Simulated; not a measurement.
# Rh4Er4, PBE: a self-consistent calculation at fixed positions

Program: an electronic-structure code (development build), plane waves with its own PAW datasets. The cell is a known structure type with other elements put in, at an estimated volume. It was generated, and needn't be a real material.

## Input

Lengths are in Å, energies in eV and positions fractional. Keys for the starting density, mixing and convergence are left out.

```yaml
crystal:
  lattice:
    - [4.71391391, 0.0, 0.0]
    - [0.0, 9.42782783, 0.0]
    - [0.0, 0.0, 3.78875351]
  atoms:
    - { symbol: Rh, position: [0.0, 0.0, 0.0] }
    - { symbol: Rh, position: [0.0, 0.5, 0.0] }
    - { symbol: Er, position: [0.0, 0.25, 0.5] }
    - { symbol: Er, position: [0.0, 0.75, 0.5] }
    - { symbol: Er, position: [0.5, 0.0, 0.5] }
    - { symbol: Er, position: [0.5, 0.5, 0.5] }
    - { symbol: Rh, position: [0.5, 0.25, 0.0] }
    - { symbol: Rh, position: [0.5, 0.75, 0.0] }
kpoints:
  mp_grid: { grid: [4, 2, 5], shift: [0.5, 0.0, 0.0] }
magnetization:
  spin_polarized: true
scf:
  occupations: { method: fermi_dirac }
hamiltonian:
  pseudopotentials: { kind: paw }
  xc: pbe
basis:
  ecutwfc: 420
```

## Result

- Free energy: -73965.9434 eV per cell, -9245.7429 eV per atom (its zero depends on the PAW datasets)
- Energy extrapolated to zero smearing: -73965.7081 eV per cell
- Valence electrons: 156
- k-points at the start of the run: 20 (the crystal's symmetry wasn't imposed)
- Spin: collinear
- Total spin moment of the cell: about 10.7 μB

Electrons near each atom are the smooth valence density's integral over a sphere (radii in Å: Rh 1.40, Er 1.40). The spheres may overlap, only waves up to 11 Å⁻¹ are summed, and the values aren't ionic charges. The spin moments are the program's own, from other spheres that don't overlap.

| Atom | Electrons | Spin moment, μB |
|---|---|---|
| Rh 1 | 16.13 | 0.04 |
| Rh 2 | 16.13 | 0.04 |
| Er 3 | 19.98 | 2.65 |
| Er 4 | 19.98 | 2.65 |
| Er 5 | 19.98 | 2.65 |
| Er 6 | 19.98 | 2.65 |
| Rh 7 | 16.13 | 0.04 |
| Rh 8 | 16.13 | 0.04 |

Long-wave Fourier components of the smooth valence density, as the integral over the cell of the density times exp(-iG·r), in electrons:

| h k l | d, Å | Re | Im |
|---|---|---|---|
| 0 0 1 | 3.789 | -15.2 | 0.00 |
| 1 2 0 | 3.333 | -15.1 | 0.00 |
| 1 -2 0 | 3.333 | -15.1 | 0.00 |
| 1 2 1 | 2.503 | 86.4 | 0.00 |
| 1 2 -1 | 2.503 | 86.4 | 0.00 |
| 1 -2 1 | 2.503 | 86.4 | 0.00 |
| 1 -2 -1 | 2.503 | 86.4 | 0.00 |
| 0 4 0 | 2.357 | 81.6 | 0.00 |
| 2 0 0 | 2.357 | 81.6 | 0.00 |
| 0 4 1 | 2.001 | -14.3 | 0.00 |
| 0 4 -1 | 2.001 | -14.3 | 0.00 |
| 2 0 1 | 2.001 | -14.3 | 0.00 |
| 2 0 -1 | 2.001 | -14.3 | 0.00 |
| 0 0 2 | 1.894 | 62.4 | 0.00 |

This state isn't known to be the ground state. An open f shell has many self-consistent states, and a run often ends in a higher one.
